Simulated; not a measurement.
# LuNaSe2, PBE0: a self-consistent calculation at fixed positions

Program: an electronic-structure code (development build), plane waves with its own PAW datasets. The cell is a known structure type with other elements put in, at an estimated volume. It was generated, and needn't be a real material.

## Input

Lengths are in Å, energies in eV and positions fractional. Keys for the starting density, mixing and convergence are left out.

```yaml
crystal:
  lattice:
    - [4.056031, 0.0, 0.0]
    - [-2.028016, 3.512628, 0.0]
    - [0.0, -2.341749, 6.897484]
  atoms:
    - { symbol: Lu, position: [0.5, 0.0, 0.5] }
    - { symbol: Na, position: [0.0, 0.0, 0.0] }
    - { symbol: Se, position: [0.24146, 0.48292, 0.72438] }
    - { symbol: Se, position: [0.75854, 0.51708, 0.27562] }
kpoints:
  mp_grid: { grid: [3, 4, 2], shift: [0, 0, 0] }
magnetization:
  spin_polarized: false
scf:
  occupations: { method: cold, width: 0.1373 }
hamiltonian:
  pseudopotentials: { kind: paw }
  xc: pbe0
basis:
  ecutwfc: 420
```

## Result

The hybrid ran on the mesh above. Its free energy and density were then corrected to a 5×5×3 mesh, by adding the change that a PBE run showed between the two meshes.

- Free energy: -27164.9544 eV per cell, -6791.2386 eV per atom (its zero depends on the PAW datasets)
- Valence electrons: 66
- k-points at the start of the run: 14
- Spin: not polarised

Electrons near each atom are the smooth valence density's integral over a sphere (radii in Å: Lu 1.40, Na 1.40, Se 1.40). The spheres may overlap, only waves up to 11 Å⁻¹ are summed, and the values aren't ionic charges.

| Atom | Electrons |
|---|---|
| Lu 1 | 22.75 |
| Na 2 | 8.24 |
| Se 3 | 15.18 |
| Se 4 | 15.18 |

Long-wave Fourier components of the smooth valence density, as its integral over the cell times exp(-iG·r), in electrons:

| h k l | d, Å | Re | Im |
|---|---|---|---|
| 0 0 1 | 6.897 | -19.3 | 0.00 |
| 0 1 -1 | 3.463 | -10.1 | 0.00 |
| 1 0 0 | 3.463 | -10.1 | 0.00 |
| 1 -1 0 | 3.463 | -10.1 | 0.00 |
| 0 0 2 | 3.449 | 2.84 | 0.00 |
| 0 1 0 | 3.326 | 1.78 | 0.00 |
| 1 0 -1 | 3.326 | 1.78 | 0.00 |
| 1 -1 1 | 3.326 | 1.78 | 0.00 |
| 0 1 -2 | 2.906 | 44.3 | 0.00 |
| 1 0 1 | 2.906 | 44.3 | 0.00 |
| 1 -1 -1 | 2.906 | 44.3 | 0.00 |
| 0 1 1 | 2.678 | -4.28 | 0.00 |
| 1 0 -2 | 2.678 | -4.27 | 0.00 |
| 1 -1 2 | 2.678 | -4.27 | 0.00 |

This state isn't known to be the ground state.
